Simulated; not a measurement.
# P2Mn2Fe2, PBE: a self-consistent calculation at fixed positions

Program: an electronic-structure code (development build), plane waves with its own PAW datasets. The cell is a known structure type with other elements put in, then strained and with its atoms displaced. It was generated, and needn't be a real material.

## Input

Lengths are in Å, energies in eV and positions fractional. Keys for the starting density, mixing and convergence are left out.

```yaml
crystal:
  lattice:
    - [3.907821, 0.002326, 0.000998]
    - [0.002326, 3.914673, 0.00538]
    - [0.001678, 0.009053, 6.566893]
  atoms:
    - { symbol: P, position: [0.939694, 0.508879, 0.239603] }
    - { symbol: P, position: [0.512491, 0.014362, 0.794107] }
    - { symbol: Mn, position: [0.965943, 0.041694, 0.99518] }
    - { symbol: Mn, position: [0.411785, 0.492183, 0.00789] }
    - { symbol: Fe, position: [0.045693, 0.496795, 0.619239] }
    - { symbol: Fe, position: [0.445053, 0.925559, 0.372617] }
kpoints:
  mp_grid: { grid: [5, 5, 3], shift: [0.0, 0.0, 0.0] }
magnetization:
  spin_polarized: false
scf:
  occupations: { method: fermi_dirac }
  lower_state_search: "off"
hamiltonian:
  pseudopotentials: { kind: paw }
  xc: pbe
basis:
  ecutwfc: 420
```

## Result

- Free energy: -18266.1692 eV per cell, -3044.3615 eV per atom (its zero depends on the PAW datasets)
- Energy extrapolated to zero smearing: -18265.8787 eV per cell
- Valence electrons: 72
- k-points at the start of the run: 38
- Spin: not polarised

Electrons near each atom are the smooth valence density's integral over a sphere (radii in Å: P 1.39, Mn 1.40, Fe 1.40). The spheres may overlap, only waves up to 11 Å⁻¹ are summed, and the values aren't ionic charges.

| Atom | Electrons |
|---|---|
| P 1 | 4.54 |
| P 2 | 4.62 |
| Mn 3 | 14.65 |
| Mn 4 | 14.59 |
| Fe 5 | 15.07 |
| Fe 6 | 15.06 |

Long-wave Fourier components of the smooth valence density, as its integral over the cell times exp(-iG·r), in electrons:

| h k l | d, Å | Re | Im |
|---|---|---|---|
| 0 0 1 | 6.567 | 7.75 | -0.95 |
| 0 1 0 | 3.915 | -1.80 | 1.80 |
| 1 0 0 | 3.908 | 1.57 | -10.6 |
| 0 1 1 | 3.367 | 5.95 | -18.0 |
| 1 0 1 | 3.359 | 0.05 | 14.8 |
| 0 1 -1 | 3.358 | -3.01 | 3.71 |
| 1 0 -1 | 3.357 | 0.72 | -10.8 |
| 0 0 2 | 3.283 | 18.6 | 0.47 |
| 1 1 0 | 2.767 | -2.71 | -0.09 |
| 1 -1 0 | 2.764 | -6.45 | 13.4 |
| 1 1 1 | 2.552 | 21.1 | 6.30 |
| 1 -1 -1 | 2.549 | 31.7 | 5.10 |
| 1 1 -1 | 2.548 | 36.1 | 9.84 |
| 1 -1 1 | 2.546 | 28.6 | 6.00 |

This state isn't known to be the ground state.
